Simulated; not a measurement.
# Hf2Ge2Te, r2SCAN: a self-consistent calculation at fixed positions

Program: an electronic-structure code (development build), plane waves with its own PAW datasets. The cell is a crystal's, with a point defect. It was generated, and needn't be a real material.

## Input

Lengths are in Å, energies in eV and positions fractional. Keys for the starting density, mixing and convergence are left out.

```yaml
crystal:
  lattice:
    - [3.759709, 0.022896, -0.156827]
    - [0.022896, 3.644183, 0.008289]
    - [-0.415784, 0.021976, 9.943747]
  atoms:
    - { symbol: Hf, position: [0.010695, 0.504544, 0.218888] }
    - { symbol: Hf, position: [0.510546, 0.953355, 0.779848] }
    - { symbol: Ge, position: [0.979707, 0.027701, 0.002783] }
    - { symbol: Ge, position: [0.484693, 0.536869, 0.005806] }
    - { symbol: Te, position: [0.466704, 0.018925, 0.364577] }
kpoints:
  mp_grid: { grid: [5, 5, 2], shift: [0.0, 0.5, 0.5] }
magnetization:
  spin_polarized: false
scf:
  occupations: { method: fermi_dirac }
  lower_state_search: "off"
hamiltonian:
  pseudopotentials: { kind: paw }
  xc: r2scan
basis:
  ecutwfc: 500
```

## Result

- Free energy: -47066.9459 eV per cell, -9413.3892 eV per atom (its zero depends on the PAW datasets)
- Energy extrapolated to zero smearing: -47066.9072 eV per cell
- Valence electrons: 96
- k-points at the start of the run: 25
- Spin: not polarised

Electrons near each atom are the smooth valence density's integral over a sphere (radii in Å: Hf 1.40, Ge 1.40, Te 1.40). The spheres may overlap, only waves up to 11 Å⁻¹ are summed, and the values aren't ionic charges.

| Atom | Electrons |
|---|---|
| Hf 1 | 23.90 |
| Hf 2 | 23.67 |
| Ge 3 | 13.25 |
| Ge 4 | 13.25 |
| Te 5 | 14.23 |

Long-wave Fourier components of the smooth valence density, as its integral over the cell times exp(-iG·r), in electrons:

| h k l | d, Å | Re | Im |
|---|---|---|---|
| 0 0 1 | 9.918 | 26.4 | -12.1 |
| 0 0 2 | 4.959 | -18.3 | 11.2 |
| 1 0 0 | 3.750 | -10.8 | -1.99 |
| 0 1 0 | 3.644 | 9.97 | 5.41 |
| 1 0 -1 | 3.608 | 11.4 | 31.2 |
| 0 1 1 | 3.426 | -12.6 | 30.8 |
| 0 1 -1 | 3.415 | -1.34 | -25.6 |
| 1 0 1 | 3.414 | 2.62 | -26.9 |
| 0 0 3 | 3.306 | 8.42 | -7.46 |
| 1 0 -2 | 3.119 | 0.12 | 23.2 |
| 0 1 2 | 2.944 | -0.90 | 17.9 |
| 0 1 -2 | 2.929 | 0.10 | -26.4 |
| 1 0 2 | 2.878 | 2.21 | -20.6 |
| 1 1 0 | 2.630 | -21.4 | -4.39 |

This state isn't known to be the ground state.
